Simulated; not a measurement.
# YSi2Ru3, a composed functional: a self-consistent calculation at fixed positions

Program: an electronic-structure code (development build), plane waves with its own PAW datasets. The cell is a known structure type with other elements put in, at an estimated volume. It was generated, and needn't be a real material.

## Input

Lengths are in Å, energies in eV and positions fractional. Keys for the starting density, mixing and convergence are left out.

```yaml
crystal:
  lattice:
    - [5.813436, 0.0, 0.0]
    - [-2.906718, 5.034589, 0.0]
    - [0.0, 0.0, 3.211656]
  atoms:
    - { symbol: "Y", position: [0.0, 0.0, 0.0] }
    - { symbol: Si, position: [0.3333, 0.6667, 0.0] }
    - { symbol: Si, position: [0.6666, 0.3333, 0.0] }
    - { symbol: Ru, position: [0.5, 0.0, 0.5] }
    - { symbol: Ru, position: [0.5, 0.5, 0.5] }
    - { symbol: Ru, position: [0.0, 0.5, 0.5] }
kpoints:
  mp_grid: { grid: [2, 2, 4], shift: [0, 0, 0] }
magnetization:
  spin_polarized: false
scf:
  occupations: { method: cold, width: 0.253 }
hamiltonian:
  pseudopotentials: { kind: paw }
  xc:
    exchange: pbe
    correlation: pbe
    exx: { coeff: 0.425, omega: 0.295 }
basis:
  ecutwfc: 420
```

## Result

The hybrid ran on the mesh above. Its free energy and density were then corrected to a 4×4×6 mesh, by adding the change that a PBE run showed between the two meshes.

- Free energy: -22776.6905 eV per cell, -3796.1151 eV per atom (its zero depends on the PAW datasets)
- Valence electrons: 67
- k-points at the start of the run: 9
- Spin: not polarised

Electrons near each atom are the smooth valence density's integral over a sphere (radii in Å: Y 1.40, Si 1.40, Ru 1.40). The spheres may overlap, only waves up to 11 Å⁻¹ are summed, and the values aren't ionic charges.

| Atom | Electrons |
|---|---|
| Y 1 | 8.68 |
| Si 2 | 4.45 |
| Si 3 | 4.45 |
| Ru 4 | 15.61 |
| Ru 5 | 15.61 |
| Ru 6 | 15.61 |

Long-wave Fourier components of the smooth valence density, as its integral over the cell times exp(-iG·r), in electrons:

| h k l | d, Å | Re | Im |
|---|---|---|---|
| 0 1 0 | 5.035 | -7.82 | 0.00 |
| 1 0 0 | 5.035 | -7.82 | 0.00 |
| 1 -1 0 | 5.035 | -7.82 | 0.00 |
| 0 0 1 | 3.212 | -22.8 | 0.00 |
| 1 1 0 | 2.907 | -2.71 | 0.00 |
| 1 -2 0 | 2.907 | -2.71 | 0.00 |
| 2 -1 0 | 2.907 | -2.71 | 0.00 |
| 0 1 1 | 2.708 | 12.5 | 0.00 |
| 0 1 -1 | 2.708 | 12.5 | 0.00 |
| 1 0 1 | 2.708 | 12.5 | 0.00 |
| 1 0 -1 | 2.708 | 12.5 | 0.00 |
| 1 -1 1 | 2.708 | 12.5 | 0.00 |
| 1 -1 -1 | 2.708 | 12.5 | 0.00 |
| 0 2 0 | 2.517 | 27.5 | 0.00 |

This state isn't known to be the ground state.
